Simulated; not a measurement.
# Si2Sm2Ho, a composed functional: a self-consistent calculation at fixed positions

Program: an electronic-structure code (development build), plane waves with its own PAW datasets. The cell is a known structure type with other elements put in, then strained and with its atoms displaced. It was generated, and needn't be a real material.

## Input

Lengths are in Å, energies in eV and positions fractional. Keys for the starting density, mixing and convergence are left out.

```yaml
crystal:
  lattice:
    - [0.053822, 4.434458, -0.009937]
    - [4.458389, 0.053822, 0.007579]
    - [2.247225, 2.255785, -5.200844]
  atoms:
    - { symbol: Si, position: [0.372305, 0.378248, 0.238797] }
    - { symbol: Si, position: [0.624118, 0.619361, 0.766381] }
    - { symbol: Sm, position: [0.741245, 0.251983, 0.505995] }
    - { symbol: Sm, position: [0.240825, 0.752567, 0.508384] }
    - { symbol: Ho, position: [0.99451, 0.001368, 0.99919] }
kpoints:
  mp_grid: { grid: [5, 5, 4], shift: [0.0, 0.0, 0.0] }
magnetization:
  spin_polarized: false
scf:
  occupations: { method: fermi_dirac }
  lower_state_search: "off"
hamiltonian:
  pseudopotentials: { kind: paw }
  xc:
    exchange: { pbe: { weight: 1.0, kappa: 0.581, mu: 0.173 } }
    correlation: lyp
basis:
  ecutwfc: 420
```

## Result

- Free energy: -28847.4569 eV per cell, -5769.4914 eV per atom (its zero depends on the PAW datasets)
- Energy extrapolated to zero smearing: -28846.6164 eV per cell
- Valence electrons: 61
- k-points at the start of the run: 51
- Spin: not polarised

Electrons near each atom are the smooth valence density's integral over a sphere (radii in Å: Si 1.40, Sm 1.40, Ho 1.40). The spheres may overlap, only waves up to 11 Å⁻¹ are summed, and the values aren't ionic charges.

| Atom | Electrons |
|---|---|
| Si 1 | 3.70 |
| Si 2 | 3.76 |
| Sm 3 | 14.23 |
| Sm 4 | 14.24 |
| Ho 5 | 19.00 |

Long-wave Fourier components of the smooth valence density, as its integral over the cell times exp(-iG·r), in electrons:

| h k l | d, Å | Re | Im |
|---|---|---|---|
| 0 0 1 | 5.200 | -7.31 | 1.24 |
| 0 1 0 | 4.102 | 13.1 | -0.17 |
| 0 1 1 | 4.092 | 12.8 | -0.02 |
| 1 0 1 | 4.085 | 13.0 | 0.66 |
| 1 0 0 | 4.072 | 13.2 | 0.53 |
| 1 1 1 | 3.182 | -1.52 | 0.50 |
| 1 -1 0 | 3.106 | -1.46 | -0.67 |
| 0 1 -1 | 2.741 | 14.0 | -0.13 |
| 1 0 2 | 2.737 | 13.6 | 0.54 |
| 0 1 2 | 2.732 | 14.1 | -0.03 |
| 1 0 -1 | 2.725 | 13.7 | 0.38 |
| 1 1 2 | 2.715 | 28.4 | -0.29 |
| 1 1 0 | 2.713 | 28.2 | 0.98 |
| 1 -1 1 | 2.673 | 27.9 | 1.00 |

This state isn't known to be the ground state.
